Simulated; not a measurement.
# Mg3Ga3Lu3, a composed functional: a self-consistent calculation at fixed positions

Program: an electronic-structure code (development build), plane waves with its own PAW datasets. The cell is a known structure type with other elements put in, then strained and with its atoms displaced. It was generated, and needn't be a real material.

## Input

Lengths are in Å, energies in eV and positions fractional. Keys for the starting density, mixing and convergence are left out.

```yaml
crystal:
  lattice:
    - [3.748968, 6.237064, 0.057887]
    - [-3.567903, 6.132526, 0.085481]
    - [-0.016741, 0.050219, 4.508222]
  atoms:
    - { symbol: Mg, position: [0.228544, 0.71049, 0.481015] }
    - { symbol: Mg, position: [0.708791, 0.058748, 0.587233] }
    - { symbol: Mg, position: [0.981744, 0.233998, 0.563333] }
    - { symbol: Ga, position: [0.990411, 0.008781, 0.001176] }
    - { symbol: Ga, position: [0.292023, 0.369977, 0.484712] }
    - { symbol: Ga, position: [0.689539, 0.693356, 0.527943] }
    - { symbol: Lu, position: [0.564044, 0.423996, 0.926361] }
    - { symbol: Lu, position: [0.458572, 0.97757, 0.015718] }
    - { symbol: Lu, position: [0.036132, 0.544051, 0.971136] }
kpoints:
  mp_grid: { grid: [3, 3, 4], shift: [0.5, 0.5, 0.0] }
magnetization:
  spin_polarized: false
scf:
  occupations: { method: cold, width: 0.0201 }
  lower_state_search: "off"
hamiltonian:
  pseudopotentials: { kind: paw }
  xc:
    exchange: { pbe: { weight: 1.0, kappa: 1.021, mu: 0.1627 } }
    correlation: pbe
basis:
  ecutwfc: 420
```

## Result

- Free energy: -60994.9588 eV per cell, -6777.2176 eV per atom (its zero depends on the PAW datasets)
- Energy extrapolated to zero smearing: -60994.9588 eV per cell
- Valence electrons: 144
- k-points at the start of the run: 19
- Spin: not polarised

Electrons near each atom are the smooth valence density's integral over a sphere (radii in Å: Mg 1.40, Ga 1.40, Lu 1.40). The spheres may overlap, only waves up to 11 Å⁻¹ are summed, and the values aren't ionic charges.

| Atom | Electrons |
|---|---|
| Mg 1 | 9.15 |
| Mg 2 | 9.16 |
| Mg 3 | 9.06 |
| Ga 4 | 12.01 |
| Ga 5 | 12.28 |
| Ga 6 | 12.04 |
| Lu 7 | 22.83 |
| Lu 8 | 22.75 |
| Lu 9 | 22.84 |

Long-wave Fourier components of the smooth valence density, as its integral over the cell times exp(-iG·r), in electrons:

| h k l | d, Å | Re | Im |
|---|---|---|---|
| 1 0 0 | 6.377 | -8.38 | -0.92 |
| 0 1 0 | 6.217 | -12.7 | -2.73 |
| 1 1 0 | 6.182 | -9.85 | 9.49 |
| 0 0 1 | 4.507 | 25.5 | 18.3 |
| 1 0 1 | 3.689 | -16.5 | -2.24 |
| 1 1 1 | 3.682 | -5.20 | 5.22 |
| 0 1 1 | 3.681 | 7.30 | -9.04 |
| 1 0 -1 | 3.672 | 5.05 | 0.43 |
| 1 -1 0 | 3.657 | -9.03 | 3.23 |
| 2 1 0 | 3.636 | 10.4 | 14.3 |
| 0 1 -1 | 3.618 | -5.13 | 7.82 |
| 1 1 -1 | 3.603 | -1.70 | -7.85 |
| 1 2 0 | 3.547 | 1.67 | -29.2 |
| 2 0 0 | 3.188 | 31.6 | -16.3 |

This state isn't known to be the ground state.
